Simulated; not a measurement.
# I6Cs2Pd, r2SCAN +U: a self-consistent calculation at fixed positions

Program: an electronic-structure code (development build), plane waves with its own PAW datasets. The cell is a known structure type with other elements put in, at an estimated volume. It was generated, and needn't be a real material.

## Input

Lengths are in Å, energies in eV and positions fractional. Keys for the starting density, mixing and convergence are left out.

```yaml
crystal:
  lattice:
    - [0.0, 5.784216, 5.784216]
    - [5.784216, 0.0, 5.784216]
    - [5.784216, 5.784216, 0.0]
  atoms:
    - { symbol: I, position: [0.75464, 0.24536, 0.24536] }
    - { symbol: I, position: [0.24536, 0.75464, 0.24536] }
    - { symbol: I, position: [0.24536, 0.75464, 0.75464] }
    - { symbol: I, position: [0.75464, 0.24536, 0.75464] }
    - { symbol: I, position: [0.24536, 0.24536, 0.75464] }
    - { symbol: I, position: [0.75464, 0.75464, 0.24536] }
    - { symbol: Cs, position: [0.25, 0.25, 0.25] }
    - { symbol: Cs, position: [0.75, 0.75, 0.75] }
    - { symbol: Pd, position: [0.0, 0.0, 0.0] }
kpoints:
  mp_grid: { grid: [3, 3, 3], shift: [0.0, 0.0, 0.0] }
magnetization:
  spin_polarized: false
scf:
  occupations: { method: fermi_dirac }
  lower_state_search: "off"
hamiltonian:
  pseudopotentials: { kind: paw }
  xc: r2scan
  hubbard:
    projectors: all-electron-ortho-atomic
    sites: [{ species: Pd, l: d, u_eff: 0.8 }]
basis:
  ecutwfc: 500
```

## Result

- Free energy: -63533.6049 eV per cell, -7059.2894 eV per atom (its zero depends on the PAW datasets)
- Energy extrapolated to zero smearing: -63533.5488 eV per cell
- Valence electrons: 138
- k-points at the start of the run: 4
- Spin: not polarised

Electrons near each atom are the smooth valence density's integral over a sphere (radii in Å: I 1.40, Cs 1.40, Pd 1.40). The spheres may overlap, only waves up to 11 Å⁻¹ are summed, and the values aren't ionic charges.

| Atom | Electrons |
|---|---|
| I 1 | 15.04 |
| I 2 | 15.04 |
| I 3 | 15.04 |
| I 4 | 15.04 |
| I 5 | 15.04 |
| I 6 | 15.04 |
| Cs 7 | 6.68 |
| Cs 8 | 6.68 |
| Pd 9 | 17.03 |

Eigenvalues of the Hubbard occupation matrices (for one spin):

- Pd 9 4d: 0.76 0.76 1.00 1.00 1.00

Long-wave Fourier components of the smooth valence density, as its integral over the cell times exp(-iG·r), in electrons:

| h k l | d, Å | Re | Im |
|---|---|---|---|
| 0 0 1 | 6.679 | 18.9 | 0.00 |
| 0 1 0 | 6.679 | 18.9 | 0.00 |
| 1 0 0 | 6.679 | 18.9 | 0.00 |
| 1 1 1 | 6.679 | 18.9 | 0.00 |
| 0 1 1 | 5.784 | 32.0 | 0.00 |
| 1 0 1 | 5.784 | 32.0 | 0.00 |
| 1 1 0 | 5.784 | 32.0 | 0.00 |
| 0 1 -1 | 4.090 | -1.77 | 0.00 |
| 1 0 -1 | 4.090 | -1.77 | 0.00 |
| 1 1 2 | 4.090 | -1.77 | 0.00 |
| 1 2 1 | 4.090 | -1.77 | 0.00 |
| 1 -1 0 | 4.090 | -1.77 | 0.00 |
| 2 1 1 | 4.090 | -1.77 | 0.00 |
| 0 1 2 | 3.488 | 12.2 | 0.00 |

This state isn't known to be the ground state.
